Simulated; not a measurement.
# CoV2Br4, PBE +U: a self-consistent calculation at fixed positions

Program: an electronic-structure code (development build), plane waves with its own PAW datasets. The cell is a known structure type with other elements put in, at an estimated volume. It was generated, and needn't be a real material.

## Input

Lengths are in Å, energies in eV and positions fractional. Keys for the starting density, mixing and convergence are left out.

```yaml
crystal:
  lattice:
    - [0.0, 3.746113, 0.0]
    - [6.488394, 0.0, 0.0]
    - [-3.232829, 1.873057, -6.511272]
  atoms:
    - { symbol: Co, position: [0.0, 0.0, 0.0], spin: -3.0 }
    - { symbol: V, position: [0.25, 0.75, 0.5], spin: -2.0 }
    - { symbol: V, position: [0.75, 0.25, 0.5], spin: 2.0 }
    - { symbol: Br, position: [0.375, 0.95833, 0.25] }
    - { symbol: Br, position: [0.625, 0.04167, 0.75] }
    - { symbol: Br, position: [0.875, 0.45833, 0.25] }
    - { symbol: Br, position: [0.125, 0.54167, 0.75] }
kpoints:
  mp_grid: { grid: [5, 3, 3], shift: [0.5, 0.0, 0.0] }
magnetization:
  spin_polarized: true
  magnetic_field: 16.12
scf:
  occupations: { method: fermi_dirac }
hamiltonian:
  pseudopotentials: { kind: paw }
  xc: pbe
  hubbard:
    projectors: all-electron-ortho-atomic
    sites:
      - { species: Co, l: d, u_eff: 6.31 }
      - { species: V, l: d, u_eff: 6.82 }
basis:
  ecutwfc: 420
```

## Result

- Free energy: -22079.8542 eV per cell, -3154.2649 eV per atom (its zero depends on the PAW datasets)
- Energy extrapolated to zero smearing: -22079.8532 eV per cell
- Valence electrons: 71
- k-points at the start of the run: 23
- Spin: collinear
- Total spin moment of the cell: about 1.0 μB

Electrons near each atom are the smooth valence density's integral over a sphere (radii in Å: Co 1.39, V 1.40, Br 1.40). The spheres may overlap, only waves up to 11 Å⁻¹ are summed, and the values aren't ionic charges. The spin moments are the program's own, from other spheres that don't overlap.

| Atom | Electrons | Spin moment, μB |
|---|---|---|
| Co 1 | 16.12 | 1.89 |
| V 2 | 11.70 | 2.65 |
| V 3 | 12.06 | -3.21 |
| Br 4 | 6.22 | -0.01 |
| Br 5 | 6.21 | -0.02 |
| Br 6 | 6.18 | -0.03 |
| Br 7 | 6.18 | -0.01 |

Long-wave Fourier components of the smooth valence density, as its integral over the cell times exp(-iG·r), in electrons:

| h k l | d, Å | Re | Im |
|---|---|---|---|
| 0 0 1 | 6.511 | -7.32 | 0.00 |
| 0 1 0 | 5.811 | 15.3 | -0.17 |
| 0 1 -1 | 5.803 | 15.5 | 0.28 |
| 0 1 1 | 3.611 | 13.6 | 0.32 |
| 0 1 -2 | 3.605 | 13.6 | -0.29 |
| 1 0 0 | 3.600 | 13.6 | 0.29 |
| 1 0 1 | 3.600 | 13.6 | -0.30 |
| 0 0 2 | 3.256 | 17.6 | 0.01 |
| 1 -1 1 | 3.244 | 24.2 | 0.00 |
| 1 1 0 | 3.244 | 24.2 | 0.00 |
| 0 2 -1 | 3.244 | 24.2 | 0.01 |
| 0 2 0 | 2.906 | 5.32 | -0.02 |
| 1 -1 0 | 2.905 | -13.3 | 0.00 |
| 1 1 1 | 2.905 | -13.4 | 0.00 |

This state isn't known to be the ground state.
